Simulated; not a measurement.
# GeS4SrLi2, PBE: a self-consistent calculation at fixed positions

Program: an electronic-structure code (development build), plane waves with its own PAW datasets. The cell matches entry 1550651 of the Crystallography Open Database, at 0.974 times its volume per atom.

## Input

Lengths are in Å, energies in eV and positions fractional. Keys for the starting density, mixing and convergence are left out.

```yaml
crystal:
  lattice:
    - [-3.241833, 3.241833, 3.840943]
    - [3.241833, -3.241833, 3.840943]
    - [3.241833, 3.241833, -3.840943]
  atoms:
    - { symbol: Ge, position: [0.5, 0.5, 0.0] }
    - { symbol: S, position: [0.14205, 0.53335, 0.0] }
    - { symbol: S, position: [0.46665, 0.46665, 0.6087] }
    - { symbol: S, position: [0.53335, 0.14205, 0.0] }
    - { symbol: S, position: [0.85795, 0.85795, 0.3913] }
    - { symbol: Sr, position: [0.0, 0.0, 0.0] }
    - { symbol: Li, position: [0.75, 0.25, 0.5] }
    - { symbol: Li, position: [0.25, 0.75, 0.5] }
kpoints:
  mp_grid: { grid: [4, 4, 4], shift: [0.0, 0.0, 0.0] }
magnetization:
  spin_polarized: false
scf:
  occupations: { method: fermi_dirac }
  lower_state_search: "off"
hamiltonian:
  pseudopotentials: { kind: paw }
  xc: pbe
basis:
  ecutwfc: 420
```

## Result

- Free energy: -11866.7776 eV per cell, -1483.3472 eV per atom (its zero depends on the PAW datasets)
- Energy extrapolated to zero smearing: -11866.7776 eV per cell
- Valence electrons: 54
- k-points at the start of the run: 13
- Spin: not polarised

Electrons near each atom are the smooth valence density's integral over a sphere (radii in Å: Ge 1.40, S 1.32, Sr 1.40, Li 1.40). The spheres may overlap, only waves up to 11 Å⁻¹ are summed, and the values aren't ionic charges.

| Atom | Electrons |
|---|---|
| Ge 1 | 13.55 |
| S 2 | 5.45 |
| S 3 | 5.45 |
| S 4 | 5.45 |
| S 5 | 5.45 |
| Sr 6 | 8.00 |
| Li 7 | 2.88 |
| Li 8 | 2.88 |

Long-wave Fourier components of the smooth valence density, as its integral over the cell times exp(-iG·r), in electrons:

| h k l | d, Å | Re | Im |
|---|---|---|---|
| 1 0 -1 | 4.955 | -7.88 | 0.00 |
| 0 1 0 | 4.955 | -7.88 | 0.00 |
| 0 1 -1 | 4.955 | -7.88 | 0.00 |
| 1 0 0 | 4.955 | -7.88 | 0.00 |
| 0 0 1 | 4.585 | 15.6 | 0.00 |
| 1 -1 0 | 4.585 | 15.6 | 0.00 |
| 1 1 -1 | 3.841 | 5.70 | 0.00 |
| 1 -1 -1 | 3.242 | 9.44 | 0.00 |
| 1 -1 1 | 3.242 | 9.44 | 0.00 |
| 0 2 -1 | 2.944 | 17.2 | -8.27 |
| 1 1 0 | 2.944 | 17.2 | 8.27 |
| 1 1 -2 | 2.944 | 17.2 | 8.27 |
| 2 0 -1 | 2.944 | 17.2 | -8.27 |
| 0 1 1 | 2.713 | -3.74 | -4.58 |

This state isn't known to be the ground state.
